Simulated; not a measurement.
# Zr4Os4, PBE: a self-consistent calculation at fixed positions

Program: an electronic-structure code (development build), plane waves with its own PAW datasets. The cell is disordered. It was generated, and needn't be a real material.

## Input

Lengths are in Å, energies in eV and positions fractional. Keys for the starting density, mixing and convergence are left out.

```yaml
crystal:
  lattice:
    - [5.25876, -0.478692, -0.994651]
    - [0.564835, 5.37195, -0.03897]
    - [-0.160096, 0.828523, 5.201649]
  atoms:
    - { symbol: Zr, position: [0.163297, 0.106868, 0.8737] }
    - { symbol: Zr, position: [0.402513, 0.954262, 0.50106] }
    - { symbol: Zr, position: [0.66015, 0.261691, 0.851331] }
    - { symbol: Zr, position: [0.064813, 0.674733, 0.190338] }
    - { symbol: Os, position: [0.181706, 0.595334, 0.747713] }
    - { symbol: Os, position: [0.442506, 0.366851, 0.214924] }
    - { symbol: Os, position: [0.574665, 0.760132, 0.998903] }
    - { symbol: Os, position: [0.739897, 0.613753, 0.486048] }
kpoints:
  mp_grid: { grid: [4, 4, 4], shift: [0.5, 0.0, 0.0] }
magnetization:
  spin_polarized: false
scf:
  occupations: { method: methfessel_paxton, width: 0.0305 }
  lower_state_search: "off"
hamiltonian:
  pseudopotentials: { kind: paw }
  xc: pbe
basis:
  ecutwfc: 420
```

## Result

- Free energy: -62267.7553 eV per cell, -7783.4694 eV per atom (its zero depends on the PAW datasets)
- Energy extrapolated to zero smearing: -62267.7551 eV per cell
- Valence electrons: 112
- k-points at the start of the run: 32
- Spin: not polarised

Electrons near each atom are the smooth valence density's integral over a sphere (radii in Å: Zr 1.40, Os 1.40). The spheres may overlap, only waves up to 11 Å⁻¹ are summed, and the values aren't ionic charges.

| Atom | Electrons |
|---|---|
| Zr 1 | 10.50 |
| Zr 2 | 10.68 |
| Zr 3 | 10.44 |
| Zr 4 | 10.56 |
| Os 5 | 15.35 |
| Os 6 | 15.43 |
| Os 7 | 15.34 |
| Os 8 | 15.31 |

Long-wave Fourier components of the smooth valence density, as its integral over the cell times exp(-iG·r), in electrons:

| h k l | d, Å | Re | Im |
|---|---|---|---|
| 0 1 0 | 5.337 | -17.6 | 15.4 |
| 1 0 0 | 5.227 | -18.7 | -6.69 |
| 0 0 1 | 5.072 | 8.72 | 4.65 |
| 1 0 -1 | 4.151 | -6.72 | -12.6 |
| 0 1 1 | 3.995 | 4.94 | 0.28 |
| 1 1 0 | 3.831 | -6.11 | 0.71 |
| 1 -1 0 | 3.644 | 0.59 | -11.0 |
| 0 1 -1 | 3.424 | 1.39 | -10.2 |
| 1 -1 -1 | 3.422 | 14.5 | 25.4 |
| 1 0 1 | 3.281 | 1.16 | 3.05 |
| 1 1 -1 | 3.148 | 1.49 | 2.97 |
| 1 1 1 | 2.974 | 13.7 | 8.18 |
| 0 2 0 | 2.668 | -7.32 | -11.8 |
| 1 -1 1 | 2.645 | -3.70 | -1.16 |

This state isn't known to be the ground state.
